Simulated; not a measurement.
# FeO3La, r2SCAN: a self-consistent calculation at fixed positions

Program: an electronic-structure code (development build), plane waves with its own PAW datasets. The cell is a known structure type with other elements put in, at an estimated volume. It was generated, and needn't be a real material.

## Input

Lengths are in Å, energies in eV and positions fractional. Keys for the starting density, mixing and convergence are left out.

```yaml
crystal:
  lattice:
    - [3.9874699, 0.0, 0.0]
    - [0.0, 3.9874699, 0.0]
    - [0.0, 0.0, 3.9874699]
  atoms:
    - { symbol: Fe, position: [0.0, 0.0, 0.0], spin: 5.0 }
    - { symbol: O, position: [0.5, 0.0, 0.0] }
    - { symbol: O, position: [0.0, 0.5, 0.0] }
    - { symbol: O, position: [0.0, 0.0, 0.5] }
    - { symbol: La, position: [0.5, 0.5, 0.5] }
kpoints:
  mp_grid: { grid: [5, 5, 5], shift: [0.5, 0.5, 0.5] }
magnetization:
  spin_polarized: true
scf:
  occupations: { method: fermi_dirac }
hamiltonian:
  pseudopotentials: { kind: paw }
  xc: r2scan
basis:
  ecutwfc: 500
```

## Result

- Free energy: -12461.7182 eV per cell, -2492.3436 eV per atom (its zero depends on the PAW datasets)
- Energy extrapolated to zero smearing: -12461.6936 eV per cell
- Valence electrons: 45
- k-points at the start of the run: 10
- Spin: collinear
- Total spin moment of the cell: about 4.6 μB

Electrons near each atom are the smooth valence density's integral over a sphere (radii in Å: Fe 1.40, O 0.95, La 1.40). The spheres may overlap, only waves up to 11 Å⁻¹ are summed, and the values aren't ionic charges. The spin moments are the program's own, from other spheres that don't overlap.

| Atom | Electrons | Spin moment, μB |
|---|---|---|
| Fe 1 | 16.03 | 3.75 |
| O 2 | 5.71 | 0.19 |
| O 3 | 5.71 | 0.19 |
| O 4 | 5.71 | 0.19 |
| La 5 | 7.99 | -0.01 |

Long-wave Fourier components of the smooth valence density, as the integral over the cell of the density times exp(-iG·r), in electrons:

| h k l | d, Å | Re | Im |
|---|---|---|---|
| 0 0 1 | 3.987 | 12.1 | 0.00 |
| 0 1 0 | 3.987 | 12.1 | 0.00 |
| 1 0 0 | 3.987 | 12.1 | 0.00 |
| 0 1 1 | 2.820 | 9.98 | 0.00 |
| 0 1 -1 | 2.820 | 9.98 | 0.00 |
| 1 0 1 | 2.820 | 9.98 | 0.00 |
| 1 0 -1 | 2.820 | 9.98 | 0.00 |
| 1 1 0 | 2.820 | 9.98 | 0.00 |
| 1 -1 0 | 2.820 | 9.98 | 0.00 |
| 1 1 1 | 2.302 | -3.72 | 0.00 |
| 1 1 -1 | 2.302 | -3.72 | 0.00 |
| 1 -1 1 | 2.302 | -3.72 | 0.00 |
| 1 -1 -1 | 2.302 | -3.72 | 0.00 |
| 0 0 2 | 1.994 | 18.8 | 0.00 |

This state isn't known to be the ground state.
